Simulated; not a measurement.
# P2Eu2Au2, a composed functional: a self-consistent calculation at fixed positions

Program: an electronic-structure code (development build), plane waves with its own PAW datasets. The cell is strained, with displaced atoms. It was generated, and needn't be a real material.

## Input

Lengths are in Å, energies in eV and positions fractional. Keys for the starting density, mixing and convergence are left out.

```yaml
crystal:
  lattice:
    - [4.210896, 0.038317, -0.016032]
    - [-2.072265, 3.757665, -0.048584]
    - [-0.030696, -0.125136, 8.574372]
  atoms:
    - { symbol: P, position: [0.299646, 0.678518, 0.24405] }
    - { symbol: P, position: [0.625569, 0.369517, 0.773987] }
    - { symbol: Eu, position: [0.997639, 0.939075, 0.032956] }
    - { symbol: Eu, position: [0.992003, 0.050678, 0.537179] }
    - { symbol: Au, position: [0.346416, 0.726685, 0.753723] }
    - { symbol: Au, position: [0.633056, 0.339399, 0.245499] }
kpoints:
  mp_grid: { grid: [5, 5, 2], shift: [0.0, 0.5, 0.5] }
magnetization:
  spin_polarized: false
scf:
  occupations: { method: fermi_dirac }
  lower_state_search: "off"
hamiltonian:
  pseudopotentials: { kind: paw }
  xc:
    exchange: { pbe: { weight: 1.0, kappa: 1.274, mu: 0.2324 } }
    correlation: { pbe: { weight: 1.0, beta: 0.0384 } }
basis:
  ecutwfc: 420
```

## Result

- Free energy: -45544.3451 eV per cell, -7590.7242 eV per atom (its zero depends on the PAW datasets)
- Energy extrapolated to zero smearing: -45543.7878 eV per cell
- Valence electrons: 82
- k-points at the start of the run: 25
- Spin: not polarised

Electrons near each atom are the smooth valence density's integral over a sphere (radii in Å: P 1.39, Eu 1.40, Au 1.40). The spheres may overlap, only waves up to 11 Å⁻¹ are summed, and the values aren't ionic charges.

| Atom | Electrons |
|---|---|
| P 1 | 4.71 |
| P 2 | 4.72 |
| Eu 3 | 14.80 |
| Eu 4 | 14.72 |
| Au 5 | 18.09 |
| Au 6 | 18.06 |

Long-wave Fourier components of the smooth valence density, as its integral over the cell times exp(-iG·r), in electrons:

| h k l | d, Å | Re | Im |
|---|---|---|---|
| 0 0 1 | 8.571 | 1.87 | 0.35 |
| 0 0 2 | 4.286 | -13.2 | -10.1 |
| 0 1 0 | 3.775 | 9.13 | 3.18 |
| 1 0 0 | 3.705 | 3.01 | -1.02 |
| 1 -1 0 | 3.650 | 5.38 | -4.65 |
| 0 1 -1 | 3.493 | 18.0 | 2.30 |
| 1 0 -1 | 3.427 | -17.0 | -0.84 |
| 0 1 1 | 3.418 | -19.2 | 11.8 |
| 1 0 1 | 3.376 | 15.7 | 0.52 |
| 1 -1 1 | 3.368 | -19.4 | -12.0 |
| 1 -1 -1 | 3.348 | 18.7 | -3.84 |
| 0 1 -2 | 2.875 | 25.6 | 6.15 |
| 0 0 3 | 2.857 | -2.12 | 0.72 |
| 1 0 -2 | 2.832 | 31.1 | 9.82 |

This state isn't known to be the ground state.
